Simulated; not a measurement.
# PbPt3, a composed functional: a self-consistent calculation at fixed positions

Program: an electronic-structure code (development build), plane waves with its own PAW datasets. The cell is strained, with displaced atoms. It was generated, and needn't be a real material.

## Input

Lengths are in Å, energies in eV and positions fractional. Keys for the starting density, mixing and convergence are left out.

```yaml
crystal:
  lattice:
    - [4.13513, 0.023816, -0.025405]
    - [0.023816, 4.083113, 0.00058]
    - [-0.025405, 0.00058, 4.079359]
  atoms:
    - { symbol: Pb, position: [0.022324, 0.006524, 0.023341] }
    - { symbol: Pt, position: [0.013968, 0.521427, 0.484064] }
    - { symbol: Pt, position: [0.539438, 0.923351, 0.489147] }
    - { symbol: Pt, position: [0.572114, 0.464488, 0.003848] }
kpoints:
  mp_grid: { grid: [3, 3, 3], shift: [0, 0, 0] }
magnetization:
  spin_polarized: false
scf:
  occupations: { method: fermi_dirac, width: 0.1283 }
hamiltonian:
  pseudopotentials: { kind: paw }
  xc: { preset: r2scan0, exx: 0.064 }
basis:
  ecutwfc: 500
```

## Result

The hybrid ran on the mesh above. Its free energy and density were then corrected to a 4×5×5 mesh, by adding the change that an r2SCAN run showed between the two meshes.

- Free energy: -49527.6885 eV per cell, -12381.9221 eV per atom (its zero depends on the PAW datasets)
- Valence electrons: 68
- k-points at the start of the run: 14
- Spin: not polarised

Electrons near each atom are the smooth valence density's integral over a sphere (radii in Å: Pb 1.40, Pt 1.40). The spheres may overlap, only waves up to 11 Å⁻¹ are summed, and the values aren't ionic charges.

| Atom | Electrons |
|---|---|
| Pb 1 | 12.20 |
| Pt 2 | 17.14 |
| Pt 3 | 17.11 |
| Pt 4 | 17.09 |

Long-wave Fourier components of the smooth valence density, as its integral over the cell times exp(-iG·r), in electrons:

| h k l | d, Å | Re | Im |
|---|---|---|---|
| 1 0 0 | 4.135 | -2.31 | 6.80 |
| 0 1 0 | 4.083 | -5.05 | 4.71 |
| 0 0 1 | 4.079 | -3.96 | -4.03 |
| 1 1 0 | 2.922 | -3.21 | -3.85 |
| 1 0 -1 | 2.922 | -2.74 | 3.16 |
| 1 -1 0 | 2.889 | -3.03 | -0.81 |
| 0 1 1 | 2.886 | -1.70 | -9.29 |
| 1 0 1 | 2.886 | -2.62 | 0.80 |
| 0 1 -1 | 2.885 | -2.46 | -8.51 |
| 1 1 -1 | 2.385 | 30.1 | -3.22 |
| 1 -1 -1 | 2.367 | 26.3 | -11.2 |
| 1 1 1 | 2.366 | 29.5 | -2.43 |
| 1 -1 1 | 2.348 | 26.2 | -10.5 |
| 2 0 0 | 2.067 | 21.2 | -11.0 |

This state isn't known to be the ground state.
